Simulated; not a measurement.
# Fe2Zr4, a composed functional: a self-consistent calculation at fixed positions

Program: an electronic-structure code (development build), plane waves with its own PAW datasets. The cell matches entry 1523794 of the Crystallography Open Database, at 0.997 times its volume per atom.

## Input

Lengths are in Å, energies in eV and positions fractional. Keys for the starting density, mixing and convergence are left out.

```yaml
crystal:
  lattice:
    - [-3.189476, 3.189476, 2.79535]
    - [3.189476, -3.189476, 2.79535]
    - [3.189476, 3.189476, -2.79535]
  atoms:
    - { symbol: Fe, position: [0.25, 0.25, 0.0] }
    - { symbol: Fe, position: [0.75, 0.75, 0.0] }
    - { symbol: Zr, position: [0.6728, 0.1728, 0.8456] }
    - { symbol: Zr, position: [0.1728, 0.3272, 0.5] }
    - { symbol: Zr, position: [0.3272, 0.8272, 0.1544] }
    - { symbol: Zr, position: [0.8272, 0.6728, 0.5] }
kpoints:
  mp_grid: { grid: [4, 4, 4], shift: [0.0, 0.0, 0.0] }
magnetization:
  spin_polarized: false
scf:
  occupations: { method: fermi_dirac, width: 0.0291 }
  lower_state_search: "off"
hamiltonian:
  pseudopotentials: { kind: paw }
  xc: { exchange: rpbe, correlation: pbe }
basis:
  ecutwfc: 420
```

## Result

- Free energy: -25733.9193 eV per cell, -4288.9865 eV per atom (its zero depends on the PAW datasets)
- Energy extrapolated to zero smearing: -25733.9119 eV per cell
- Valence electrons: 80
- k-points at the start of the run: 13
- Spin: not polarised

Electrons near each atom are the smooth valence density's integral over a sphere (radii in Å: Fe 1.40, Zr 1.40). The spheres may overlap, only waves up to 11 Å⁻¹ are summed, and the values aren't ionic charges.

| Atom | Electrons |
|---|---|
| Fe 1 | 15.91 |
| Fe 2 | 15.91 |
| Zr 3 | 10.08 |
| Zr 4 | 10.08 |
| Zr 5 | 10.08 |
| Zr 6 | 10.08 |

Long-wave Fourier components of the smooth valence density, as its integral over the cell times exp(-iG·r), in electrons:

| h k l | d, Å | Re | Im |
|---|---|---|---|
| 0 0 1 | 4.511 | 20.0 | 0.00 |
| 1 -1 0 | 4.511 | 20.0 | 0.00 |
| 1 -1 1 | 3.189 | 9.42 | 0.00 |
| 1 -1 -1 | 3.189 | 9.42 | 0.00 |
| 1 1 -1 | 2.795 | -0.37 | 0.00 |
| 0 1 1 | 2.541 | 13.9 | 0.00 |
| 0 1 -2 | 2.541 | -13.9 | 0.00 |
| 1 0 1 | 2.541 | -13.9 | 0.00 |
| 1 0 -2 | 2.541 | 13.9 | 0.00 |
| 1 -2 0 | 2.541 | -13.9 | 0.00 |
| 1 -2 1 | 2.541 | 13.9 | 0.00 |
| 2 -1 0 | 2.541 | 13.9 | 0.00 |
| 2 -1 -1 | 2.541 | -13.9 | 0.00 |
| 0 2 -1 | 2.376 | -23.1 | 0.00 |

This state isn't known to be the ground state.
